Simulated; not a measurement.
# SiGa2Er3LuMn2, r2SCAN: a self-consistent calculation at fixed positions

Program: an electronic-structure code (development build), plane waves with its own PAW datasets. The cell is a crystal's, with a point defect. It was generated, and needn't be a real material.

## Input

Lengths are in Å, energies in eV and positions fractional. Keys for the starting density, mixing and convergence are left out.

```yaml
crystal:
  lattice:
    - [3.323294, 6.051557, 0.089111]
    - [-3.592839, 6.207178, -0.372848]
    - [0.281677, -0.099886, 4.318477]
  atoms:
    - { symbol: Si, position: [0.004542, 0.000686, 0.505186] }
    - { symbol: Ga, position: [0.353908, 0.323027, 0.013532] }
    - { symbol: Ga, position: [0.670392, 0.680644, 0.993045] }
    - { symbol: Er, position: [0.552503, 0.449969, 0.514263] }
    - { symbol: Er, position: [0.41375, 0.012045, 0.554888] }
    - { symbol: Er, position: [0.025645, 0.531037, 0.464962] }
    - { symbol: Lu, position: [0.246939, 0.775139, 0.047704] }
    - { symbol: Mn, position: [0.760738, 0.993422, 0.974656] }
    - { symbol: Mn, position: [0.001048, 0.262707, 0.036265] }
kpoints:
  mp_grid: { grid: [3, 3, 4], shift: [0.0, 0.0, 0.5] }
magnetization:
  spin_polarized: false
scf:
  occupations: { method: cold, width: 0.0262 }
  lower_state_search: standard
hamiltonian:
  pseudopotentials: { kind: paw }
  xc: r2scan
basis:
  ecutwfc: 500
```

## Result

- Free energy: -67058.1671 eV per cell, -7450.9075 eV per atom (its zero depends on the PAW datasets)
- Energy extrapolated to zero smearing: -67058.1665 eV per cell
- Valence electrons: 151
- k-points at the start of the run: 18
- Spin: not polarised

Electrons near each atom are the smooth valence density's integral over a sphere (radii in Å: Si 1.40, Ga 1.40, Er 1.40, Lu 1.40, Mn 1.40). The spheres may overlap, only waves up to 11 Å⁻¹ are summed, and the values aren't ionic charges.

| Atom | Electrons |
|---|---|
| Si 1 | 3.41 |
| Ga 2 | 12.39 |
| Ga 3 | 12.31 |
| Er 4 | 20.04 |
| Er 5 | 20.08 |
| Er 6 | 20.13 |
| Lu 7 | 23.25 |
| Mn 8 | 14.29 |
| Mn 9 | 14.33 |

Long-wave Fourier components of the smooth valence density, as its integral over the cell times exp(-iG·r), in electrons:

| h k l | d, Å | Re | Im |
|---|---|---|---|
| 1 1 0 | 6.121 | -4.03 | -4.38 |
| 0 1 0 | 6.094 | -9.34 | 5.51 |
| 1 0 0 | 5.889 | -10.7 | -14.8 |
| 0 0 1 | 4.287 | 12.1 | -3.59 |
| 0 1 -1 | 3.756 | 15.5 | 1.32 |
| 1 0 1 | 3.627 | 5.65 | -12.6 |
| 1 1 -1 | 3.583 | 17.7 | 5.49 |
| 1 2 0 | 3.571 | -0.99 | 10.1 |
| 2 1 0 | 3.448 | -13.7 | -5.37 |
| 1 1 1 | 3.444 | 16.7 | -4.93 |
| 1 -1 0 | 3.434 | -12.8 | -1.32 |
| 1 0 -1 | 3.325 | 18.6 | 10.6 |
| 0 1 1 | 3.301 | 21.0 | 18.4 |
| 2 2 0 | 3.060 | 23.2 | 0.75 |

This state isn't known to be the ground state.
